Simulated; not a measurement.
# Cr2F6, PBE: a self-consistent calculation at fixed positions

Program: an electronic-structure code (development build), plane waves with its own PAW datasets. The cell matches entry 2102657 of the Crystallography Open Database, at 0.976 times its volume per atom.

## Input

Lengths are in Å, energies in eV and positions fractional. Keys for the starting density, mixing and convergence are left out.

```yaml
crystal:
  lattice:
    - [2.313461, 4.007027, 0.0]
    - [-2.313461, 4.007027, 0.0]
    - [0.0, -2.671351, 4.362466]
  atoms:
    - { symbol: Cr, position: [0.0, 0.0, 0.0] }
    - { symbol: Cr, position: [0.5, 0.5, 0.5] }
    - { symbol: F, position: [0.908, 0.592, 0.75] }
    - { symbol: F, position: [0.25, 0.908, 0.75] }
    - { symbol: F, position: [0.592, 0.25, 0.75] }
    - { symbol: F, position: [0.092, 0.408, 0.25] }
    - { symbol: F, position: [0.75, 0.092, 0.25] }
    - { symbol: F, position: [0.408, 0.75, 0.25] }
kpoints:
  mp_grid: { grid: [5, 5, 4], shift: [0.0, 0.0, 0.5] }
magnetization:
  spin_polarized: false
scf:
  occupations: { method: fermi_dirac }
  lower_state_search: "off"
hamiltonian:
  pseudopotentials: { kind: paw }
  xc: pbe
basis:
  ecutwfc: 420
```

## Result

- Free energy: -11606.6133 eV per cell, -1450.8267 eV per atom (its zero depends on the PAW datasets)
- Energy extrapolated to zero smearing: -11606.4148 eV per cell
- Valence electrons: 70
- k-points at the start of the run: 30
- Spin: not polarised

Electrons near each atom are the smooth valence density's integral over a sphere (radii in Å: Cr 1.40, F 0.96). The spheres may overlap, only waves up to 11 Å⁻¹ are summed, and the values aren't ionic charges.

| Atom | Electrons |
|---|---|
| Cr 1 | 14.76 |
| Cr 2 | 14.76 |
| F 3 | 6.77 |
| F 4 | 6.77 |
| F 5 | 6.77 |
| F 6 | 6.77 |
| F 7 | 6.77 |
| F 8 | 6.77 |

Long-wave Fourier components of the smooth valence density, as its integral over the cell times exp(-iG·r), in electrons:

| h k l | d, Å | Re | Im |
|---|---|---|---|
| 1 1 0 | 3.417 | 20.9 | 0.00 |
| 0 1 -1 | 3.417 | 20.9 | 0.00 |
| 1 0 -1 | 3.417 | 20.9 | 0.00 |
| 0 1 1 | 2.534 | 15.5 | 0.00 |
| 1 0 1 | 2.534 | 15.5 | 0.00 |
| 1 1 -2 | 2.534 | 15.5 | 0.00 |
| 1 2 -1 | 2.313 | 1.64 | 0.00 |
| 2 1 -1 | 2.313 | 1.64 | 0.00 |
| 1 -1 0 | 2.313 | 1.64 | 0.00 |
| 0 0 2 | 2.181 | -11.6 | 0.00 |
| 1 2 0 | 2.044 | 21.1 | 0.00 |
| 2 1 0 | 2.044 | -21.1 | 0.00 |
| 1 2 -2 | 2.044 | -21.1 | 0.00 |
| 1 -1 1 | 2.044 | 21.1 | 0.00 |

This state isn't known to be the ground state.
